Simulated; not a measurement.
# Se6Re2, PBE: a self-consistent calculation at fixed positions

Program: an electronic-structure code (development build), plane waves with its own PAW datasets. The cell is a known structure type with other elements put in, then strained and with its atoms displaced. It was generated, and needn't be a real material.

## Input

Lengths are in Å, energies in eV and positions fractional. Keys for the starting density, mixing and convergence are left out.

```yaml
crystal:
  lattice:
    - [5.394544, 0.073785, -0.100751]
    - [0.05112, 3.640513, 0.017999]
    - [-1.400055, 0.028193, 8.815194]
  atoms:
    - { symbol: Se, position: [0.76181, 0.298354, 0.529609] }
    - { symbol: Se, position: [0.237325, 0.767782, 0.442299] }
    - { symbol: Re, position: [0.324436, 0.254106, 0.599335], spin: 2.0 }
    - { symbol: Re, position: [0.700057, 0.827467, 0.298457], spin: 2.0 }
    - { symbol: Se, position: [0.483349, 0.207766, 0.156213] }
    - { symbol: Se, position: [0.57534, 0.772112, 0.825457] }
    - { symbol: Se, position: [0.870322, 0.203527, 0.175538] }
    - { symbol: Se, position: [0.135718, 0.710843, 0.824128] }
kpoints:
  mp_grid: { grid: [4, 5, 2], shift: [0.0, 0.5, 0.0] }
magnetization:
  spin_polarized: true
  magnetic_field: 63.12
scf:
  occupations: { method: methfessel_paxton, width: 0.0227 }
hamiltonian:
  pseudopotentials: { kind: paw }
  xc: pbe
total_charge: -1
basis:
  ecutwfc: 420
```

## Result

- Free energy: -54531.8152 eV per cell, -6816.4769 eV per atom (its zero depends on the PAW datasets)
- Energy extrapolated to zero smearing: -54531.8153 eV per cell
- Valence electrons: 127
- k-points at the start of the run: 22
- Spin: collinear
- Total spin moment of the cell: about 0.1 μB

Electrons near each atom are the smooth valence density's integral over a sphere (radii in Å: Se 1.40, Re 1.40). The spheres may overlap, only waves up to 11 Å⁻¹ are summed, and the values aren't ionic charges. The spin moments are the program's own, from other spheres that don't overlap.

| Atom | Electrons | Spin moment, μB |
|---|---|---|
| Se 1 | 15.11 | 0.01 |
| Se 2 | 15.54 | 0.00 |
| Re 3 | 13.84 | 0.03 |
| Re 4 | 14.53 | 0.01 |
| Se 5 | 16.04 | 0.00 |
| Se 6 | 15.02 | 0.00 |
| Se 7 | 16.03 | 0.00 |
| Se 8 | 14.96 | 0.00 |

Long-wave Fourier components of the smooth valence density, as its integral over the cell times exp(-iG·r), in electrons:

| h k l | d, Å | Re | Im |
|---|---|---|---|
| 0 0 1 | 8.787 | -15.5 | -6.74 |
| 1 0 0 | 5.310 | -14.6 | 5.28 |
| 1 0 -1 | 4.945 | -22.3 | 6.10 |
| 0 0 2 | 4.394 | -11.8 | -1.64 |
| 1 0 1 | 4.228 | 17.9 | 6.30 |
| 1 0 -2 | 3.721 | -3.65 | -16.0 |
| 0 1 0 | 3.639 | 7.54 | -0.18 |
| 0 1 1 | 3.375 | -16.4 | -7.84 |
| 0 1 -1 | 3.349 | 23.8 | 16.2 |
| 1 0 2 | 3.126 | 11.1 | -5.31 |
| 1 1 0 | 3.043 | 11.3 | 6.49 |
| 1 -1 0 | 2.962 | -21.2 | 1.95 |
| 1 1 -1 | 2.961 | -13.4 | 7.80 |
| 0 0 3 | 2.929 | -47.4 | 5.26 |

This state isn't known to be the ground state.
